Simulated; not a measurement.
# NNd, a composed functional: a self-consistent calculation at fixed positions

Program: an electronic-structure code (development build), plane waves with its own PAW datasets. The cell is a known structure type with other elements put in, at an estimated volume. It was generated, and needn't be a real material.

## Input

Lengths are in Å, energies in eV and positions fractional. Keys for the starting density, mixing and convergence are left out.

```yaml
crystal:
  lattice:
    - [0.0, 2.575952, 2.575952]
    - [2.575952, 0.0, 2.575952]
    - [2.575952, 2.575952, 0.0]
  atoms:
    - { symbol: "N", position: [0.5, 0.5, 0.5] }
    - { symbol: Nd, position: [0.0, 0.0, 0.0], spin: 3.0 }
kpoints:
  mp_grid: { grid: [4, 4, 4], shift: [0, 0, 0] }
magnetization:
  spin_polarized: true
scf:
  occupations: { method: fermi_dirac }
hamiltonian:
  pseudopotentials: { kind: paw }
  xc: { preset: r2scan0, exx: 0.062 }
basis:
  ecutwfc: 500
```

## Result

The hybrid ran on the mesh above. Its free energy and density were then corrected to a 6×6×6 mesh, by adding the change that an r2SCAN run showed between the two meshes.

- Free energy: -7732.8712 eV per cell, -3866.4356 eV per atom (its zero depends on the PAW datasets)
- Valence electrons: 19
- k-points at the start of the run: 8
- Spin: collinear
- Total spin moment of the cell: about 3.0 μB

Electrons near each atom are the smooth valence density's integral over a sphere (radii in Å: N 1.02, Nd 1.40). The spheres may overlap, only waves up to 11 Å⁻¹ are summed, and the values aren't ionic charges. The spin moments are the program's own, from other spheres that don't overlap.

| Atom | Electrons | Spin moment, μB |
|---|---|---|
| N 1 | 4.80 | -0.12 |
| Nd 2 | 11.51 | 2.97 |

Long-wave Fourier components of the smooth valence density, as its integral over the cell times exp(-iG·r), in electrons:

| h k l | d, Å | Re | Im |
|---|---|---|---|
| 0 0 1 | 2.974 | 2.96 | 0.00 |
| 0 1 0 | 2.974 | 2.96 | 0.00 |
| 1 0 0 | 2.974 | 2.96 | 0.00 |
| 1 1 1 | 2.974 | 2.96 | 0.00 |
| 0 1 1 | 2.576 | 8.37 | 0.00 |
| 1 0 1 | 2.576 | 8.37 | 0.00 |
| 1 1 0 | 2.576 | 8.37 | 0.00 |
| 0 1 -1 | 1.821 | 4.01 | 0.00 |
| 1 0 -1 | 1.821 | 4.01 | 0.00 |
| 1 1 2 | 1.821 | 4.01 | 0.00 |
| 1 2 1 | 1.821 | 4.01 | 0.00 |
| 1 -1 0 | 1.821 | 4.01 | 0.00 |
| 2 1 1 | 1.821 | 4.01 | 0.00 |
| 0 1 2 | 1.553 | 0.20 | 0.00 |

This state isn't known to be the ground state. A hybrid can settle in a wrong state on a partly filled d or f shell, so these values are doubtful.
